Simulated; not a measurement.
# Tl2Sn2Ba3, r2SCAN: a self-consistent calculation at fixed positions

Program: an electronic-structure code (development build), plane waves with its own PAW datasets. The cell is a known structure type with other elements put in, then strained and with its atoms displaced. It was generated, and needn't be a real material.

## Input

Lengths are in Å, energies in eV and positions fractional. Keys for the starting density, mixing and convergence are left out.

```yaml
crystal:
  lattice:
    - [0.121825, 0.049295, 5.500243]
    - [4.907751, 0.135919, 0.107011]
    - [2.698203, 11.289359, -2.599374]
  atoms:
    - { symbol: Tl, position: [0.440582, 0.04078, 0.866493] }
    - { symbol: Tl, position: [0.545391, 0.942356, 0.13007] }
    - { symbol: Sn, position: [0.359466, 0.649419, 0.729905] }
    - { symbol: Sn, position: [0.631923, 0.346331, 0.272675] }
    - { symbol: Ba, position: [0.971689, 0.515856, 0.003571] }
    - { symbol: Ba, position: [0.187079, 0.804222, 0.355415] }
    - { symbol: Ba, position: [0.819341, 0.18817, 0.627583] }
kpoints:
  mp_grid: { grid: [4, 4, 2], shift: [0.0, 0.0, 0.0] }
magnetization:
  spin_polarized: false
scf:
  occupations: { method: cold, width: 0.0145 }
  lower_state_search: "off"
hamiltonian:
  pseudopotentials: { kind: paw }
  xc: r2scan
basis:
  ecutwfc: 500
```

## Result

- Free energy: -52891.7102 eV per cell, -7555.9586 eV per atom (its zero depends on the PAW datasets)
- Energy extrapolated to zero smearing: -52891.7102 eV per cell
- Valence electrons: 84
- k-points at the start of the run: 20
- Spin: not polarised

Electrons near each atom are the smooth valence density's integral over a sphere (radii in Å: Tl 1.40, Sn 1.40, Ba 1.40). The spheres may overlap, only waves up to 11 Å⁻¹ are summed, and the values aren't ionic charges.

| Atom | Electrons |
|---|---|
| Tl 1 | 11.36 |
| Tl 2 | 11.36 |
| Sn 3 | 12.22 |
| Sn 4 | 12.23 |
| Ba 5 | 7.30 |
| Ba 6 | 7.31 |
| Ba 7 | 7.30 |

Long-wave Fourier components of the smooth valence density, as its integral over the cell times exp(-iG·r), in electrons:

| h k l | d, Å | Re | Im |
|---|---|---|---|
| 0 0 1 | 11.232 | 10.4 | -0.64 |
| 0 0 2 | 5.616 | -19.7 | -0.19 |
| 1 0 0 | 5.358 | -23.1 | -0.21 |
| 1 0 -1 | 5.319 | -21.4 | -0.23 |
| 0 1 1 | 4.841 | 0.67 | 2.20 |
| 0 1 0 | 4.733 | 4.36 | 1.53 |
| 1 0 1 | 4.464 | 4.99 | 0.47 |
| 1 0 -2 | 4.397 | 7.87 | 3.31 |
| 0 1 2 | 4.205 | 4.76 | -0.35 |
| 0 1 -1 | 4.001 | 10.9 | 1.39 |
| 0 0 3 | 3.744 | 6.99 | 0.31 |
| 1 1 0 | 3.738 | 7.10 | -1.21 |
| 1 1 1 | 3.603 | -21.7 | -1.78 |
| 1 -1 -1 | 3.581 | 7.17 | -1.44 |

This state isn't known to be the ground state.
